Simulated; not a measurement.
# Ga4, a composed functional: a self-consistent calculation at fixed positions

Program: an electronic-structure code (development build), plane waves with its own PAW datasets. The cell matches entry 9008562 of the Crystallography Open Database, at 0.963 times its volume per atom.

## Input

Lengths are in Å, energies in eV and positions fractional. Keys for the starting density, mixing and convergence are left out.

```yaml
crystal:
  lattice:
    - [-2.22707108, 0.0, 3.77447248]
    - [0.0, -4.46006693, 0.0]
    - [2.22707108, 0.0, 3.77447248]
  atoms:
    - { symbol: Ga, position: [0.1525, 0.9215, 0.1525] }
    - { symbol: Ga, position: [0.6525, 0.5785, 0.6525] }
    - { symbol: Ga, position: [0.8475, 0.0785, 0.8475] }
    - { symbol: Ga, position: [0.3475, 0.4215, 0.3475] }
kpoints:
  mp_grid: { grid: [5, 4, 5], shift: [0.0, 0.0, 0.0] }
magnetization:
  spin_polarized: false
scf:
  occupations: { method: tetrahedron }
  lower_state_search: "off"
hamiltonian:
  pseudopotentials: { kind: paw }
  xc: { exchange: { rpw86: 0.7, slater: 0.3 }, correlation: pbesol }
basis:
  ecutwfc: 420
```

## Result

- Free energy: -15107.5034 eV per cell, -3776.8758 eV per atom (its zero depends on the PAW datasets)
- Valence electrons: 52
- k-points at the start of the run: 27
- Spin: not polarised

Electrons near each atom are the smooth valence density's integral over a sphere (radii in Å: Ga 1.40). The spheres may overlap, only waves up to 11 Å⁻¹ are summed, and the values aren't ionic charges.

| Atom | Electrons |
|---|---|
| Ga 1 | 12.10 |
| Ga 2 | 12.10 |
| Ga 3 | 12.10 |
| Ga 4 | 12.10 |

Long-wave Fourier components of the smooth valence density, as its integral over the cell times exp(-iG·r), in electrons:

| h k l | d, Å | Re | Im |
|---|---|---|---|
| 1 0 1 | 3.775 | -13.7 | 0.00 |
| 0 1 1 | 2.908 | 18.1 | 0.00 |
| 0 1 -1 | 2.908 | 18.1 | 0.00 |
| 1 1 0 | 2.908 | 18.1 | 0.00 |
| 1 -1 0 | 2.908 | 18.1 | 0.00 |
| 1 1 1 | 2.881 | 15.8 | 0.00 |
| 1 -1 1 | 2.881 | -15.8 | 0.00 |
| 0 2 0 | 2.230 | 16.6 | 0.00 |
| 1 0 -1 | 2.227 | 30.0 | 0.00 |
| 1 1 2 | 1.966 | -23.1 | 0.00 |
| 1 -1 2 | 1.966 | -23.1 | 0.00 |
| 2 1 1 | 1.966 | -23.1 | 0.00 |
| 2 -1 1 | 1.966 | -23.1 | 0.00 |
| 0 2 1 | 1.928 | 18.3 | 0.00 |

This state isn't known to be the ground state.
